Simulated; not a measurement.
# O4Zr2, r2SCAN: a self-consistent calculation at fixed positions

Program: an electronic-structure code (development build), plane waves with its own PAW datasets. The cell is strained, with displaced atoms. It was generated, and needn't be a real material.

## Input

Lengths are in Å, energies in eV and positions fractional. Keys for the starting density, mixing and convergence are left out.

```yaml
crystal:
  lattice:
    - [3.57498339, -0.01958, 0.01904918]
    - [-0.01958, 3.56405842, 0.00264414]
    - [0.02748318, 0.00381483, 5.14013257]
  atoms:
    - { symbol: O, position: [0.99986284, 0.51419716, 0.04571531] }
    - { symbol: O, position: [0.99793622, 0.5062331, 0.5460334] }
    - { symbol: O, position: [0.49769207, 0.00046276, 0.44787845] }
    - { symbol: O, position: [0.50138359, 0.99989342, 0.95273372] }
    - { symbol: Zr, position: [0.9868872, 0.00123064, 0.99718482] }
    - { symbol: Zr, position: [0.49605174, 0.49893918, 0.4994687] }
kpoints:
  mp_grid: { grid: [5, 5, 4], shift: [0.0, 0.5, 0.5] }
magnetization:
  spin_polarized: false
scf:
  occupations: { method: methfessel_paxton, width: 0.1543 }
  lower_state_search: "off"
hamiltonian:
  pseudopotentials: { kind: paw }
  xc: r2scan
basis:
  ecutwfc: 500
```

## Result

- Free energy: -10665.6123 eV per cell, -1777.6021 eV per atom (its zero depends on the PAW datasets)
- Energy extrapolated to zero smearing: -10665.6123 eV per cell
- Valence electrons: 48
- k-points at the start of the run: 50
- Spin: not polarised

Electrons near each atom are the smooth valence density's integral over a sphere (radii in Å: O 0.95, Zr 1.40). The spheres may overlap, only waves up to 11 Å⁻¹ are summed, and the values aren't ionic charges.

| Atom | Electrons |
|---|---|
| O 1 | 6.08 |
| O 2 | 6.07 |
| O 3 | 6.07 |
| O 4 | 6.08 |
| Zr 5 | 12.11 |
| Zr 6 | 12.04 |

Long-wave Fourier components of the smooth valence density, as its integral over the cell times exp(-iG·r), in electrons:

| h k l | d, Å | Re | Im |
|---|---|---|---|
| 0 0 1 | 5.140 | 0.06 | -0.02 |
| 1 0 0 | 3.575 | -0.02 | 0.45 |
| 0 1 0 | 3.564 | 0.03 | 0.54 |
| 1 0 1 | 2.950 | 11.5 | 0.94 |
| 0 1 1 | 2.931 | 11.7 | 0.21 |
| 0 1 -1 | 2.927 | 11.5 | 0.25 |
| 1 0 -1 | 2.920 | 11.5 | 0.41 |
| 0 0 2 | 2.570 | 23.9 | 0.54 |
| 1 -1 0 | 2.538 | -6.77 | -0.09 |
| 1 1 0 | 2.510 | -6.74 | 0.95 |
| 1 -1 1 | 2.281 | -0.13 | 0.41 |
| 1 -1 -1 | 2.270 | 0.04 | 0.10 |
| 1 1 1 | 2.263 | 0.01 | 0.61 |
| 1 1 -1 | 2.248 | -0.07 | 0.30 |

This state isn't known to be the ground state.
